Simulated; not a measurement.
# O6Ba2VPd, PBE: a self-consistent calculation at fixed positions

Program: an electronic-structure code (development build), plane waves with its own PAW datasets. The cell is a known structure type with other elements put in, then strained and with its atoms displaced. It was generated, and needn't be a real material.

## Input

Lengths are in Å, energies in eV and positions fractional. Keys for the starting density, mixing and convergence are left out.

```yaml
crystal:
  lattice:
    - [0.000126, 4.234806, 4.145871]
    - [4.046348, -0.009636, 4.155634]
    - [3.890107, 4.088327, 0.146604]
  atoms:
    - { symbol: O, position: [0.744968, 0.252715, 0.284227] }
    - { symbol: O, position: [0.258393, 0.734117, 0.265865] }
    - { symbol: O, position: [0.281308, 0.724724, 0.715531] }
    - { symbol: O, position: [0.740864, 0.250509, 0.738857] }
    - { symbol: O, position: [0.264681, 0.257556, 0.733919] }
    - { symbol: O, position: [0.733282, 0.731127, 0.271184] }
    - { symbol: Ba, position: [0.26584, 0.245526, 0.229315] }
    - { symbol: Ba, position: [0.750489, 0.74181, 0.752937] }
    - { symbol: V, position: [0.48935, 0.502767, 0.492673] }
    - { symbol: Pd, position: [0.006091, 0.015884, 0.98098] }
kpoints:
  mp_grid: { grid: [4, 4, 4], shift: [0.5, 0.5, 0.0] }
magnetization:
  spin_polarized: false
scf:
  occupations: { method: fermi_dirac }
  lower_state_search: "off"
hamiltonian:
  pseudopotentials: { kind: paw }
  xc: pbe
basis:
  ecutwfc: 420
```

## Result

- Free energy: -25194.3110 eV per cell, -2519.4311 eV per atom (its zero depends on the PAW datasets)
- Energy extrapolated to zero smearing: -25194.2625 eV per cell
- Valence electrons: 87
- k-points at the start of the run: 32
- Spin: not polarised

Electrons near each atom are the smooth valence density's integral over a sphere (radii in Å: O 0.95, Ba 1.40, V 1.40, Pd 1.40). The spheres may overlap, only waves up to 11 Å⁻¹ are summed, and the values aren't ionic charges.

| Atom | Electrons |
|---|---|
| O 1 | 5.65 |
| O 2 | 5.63 |
| O 3 | 5.68 |
| O 4 | 5.60 |
| O 5 | 5.66 |
| O 6 | 5.61 |
| Ba 7 | 7.41 |
| Ba 8 | 7.41 |
| V 9 | 13.72 |
| Pd 10 | 17.23 |

Long-wave Fourier components of the smooth valence density, as its integral over the cell times exp(-iG·r), in electrons:

| h k l | d, Å | Re | Im |
|---|---|---|---|
| 0 1 0 | 4.768 | 1.70 | -1.42 |
| 1 1 1 | 4.748 | 0.49 | -1.26 |
| 1 0 0 | 4.744 | 0.85 | -1.08 |
| 0 0 1 | 4.524 | 0.60 | 1.31 |
| 1 0 1 | 4.162 | 23.1 | 1.38 |
| 1 1 0 | 4.073 | 23.2 | -1.32 |
| 0 1 1 | 3.964 | 23.7 | -0.60 |
| 2 1 1 | 2.962 | 17.2 | -0.82 |
| 1 -1 0 | 2.929 | 17.2 | 2.27 |
| 1 2 1 | 2.899 | 17.1 | -0.48 |
| 0 1 -1 | 2.862 | 16.3 | -3.41 |
| 1 1 2 | 2.816 | 16.7 | 2.80 |
| 1 0 -1 | 2.786 | 16.4 | -1.53 |
| 2 0 1 | 2.536 | 3.81 | -0.91 |

This state isn't known to be the ground state.
